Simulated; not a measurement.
# Co4C2, r2SCAN: a self-consistent calculation at fixed positions

Program: an electronic-structure code (development build), plane waves with its own PAW datasets. The cell is a slab in vacuum. It was generated, and needn't be a real material.

## Input

Lengths are in Å, energies in eV and positions fractional. Keys for the starting density, mixing and convergence are left out.

```yaml
crystal:
  lattice:
    - [2.807044, 0.0, 0.0]
    - [-0.004997, 4.276387, 0.0]
    - [0.0, 0.0, 13.343039]
  atoms:
    - { symbol: Co, position: [0.984011, 0.321403, 0.284857] }
    - { symbol: Co, position: [0.50601, 0.143007, 0.12997] }
    - { symbol: Co, position: [0.990773, 0.622685, 0.109077] }
    - { symbol: Co, position: [0.488753, 0.840414, 0.279042] }
    - { symbol: C, position: [0.032393, 0.93895, 0.201793] }
    - { symbol: C, position: [0.50608, 0.480504, 0.051987] }
kpoints:
  mp_grid: { grid: [6, 4, 1], shift: [0.0, 0.5, 0.0] }
magnetization:
  spin_polarized: false
scf:
  occupations: { method: fermi_dirac, width: 0.035 }
  lower_state_search: "off"
hamiltonian:
  pseudopotentials: { kind: paw }
  xc: r2scan
basis:
  ecutwfc: 500
```

## Result

- Free energy: -21022.6670 eV per cell, -3503.7778 eV per atom (its zero depends on the PAW datasets)
- Energy extrapolated to zero smearing: -21022.6481 eV per cell
- Valence electrons: 76
- k-points at the start of the run: 12
- Spin: not polarised

Electrons near each atom are the smooth valence density's integral over a sphere (radii in Å: Co 1.39, C 1.06). The spheres may overlap, only waves up to 11 Å⁻¹ are summed, and the values aren't ionic charges.

| Atom | Electrons |
|---|---|
| Co 1 | 16.67 |
| Co 2 | 17.75 |
| Co 3 | 18.15 |
| Co 4 | 17.51 |
| C 5 | 4.47 |
| C 6 | 4.20 |

Long-wave Fourier components of the smooth valence density, as its integral over the cell times exp(-iG·r), in electrons:

| h k l | d, Å | Re | Im |
|---|---|---|---|
| 0 0 1 | 13.343 | 22.5 | -60.4 |
| 0 0 2 | 6.671 | -27.1 | -23.1 |
| 0 0 3 | 4.448 | -2.31 | 1.28 |
| 0 1 0 | 4.276 | -0.04 | -1.37 |
| 0 1 1 | 4.072 | -5.53 | -2.54 |
| 0 1 -1 | 4.072 | -2.17 | 3.84 |
| 0 1 2 | 3.600 | -8.07 | 3.34 |
| 0 1 -2 | 3.600 | -8.34 | 0.43 |
| 0 0 4 | 3.336 | -5.22 | -22.4 |
| 0 1 3 | 3.083 | -4.05 | 9.15 |
| 0 1 -3 | 3.083 | -5.30 | -6.61 |
| 1 0 0 | 2.807 | -0.09 | 1.13 |
| 1 0 1 | 2.747 | 0.05 | 0.74 |
| 1 0 -1 | 2.747 | -1.34 | 0.67 |

This state isn't known to be the ground state.
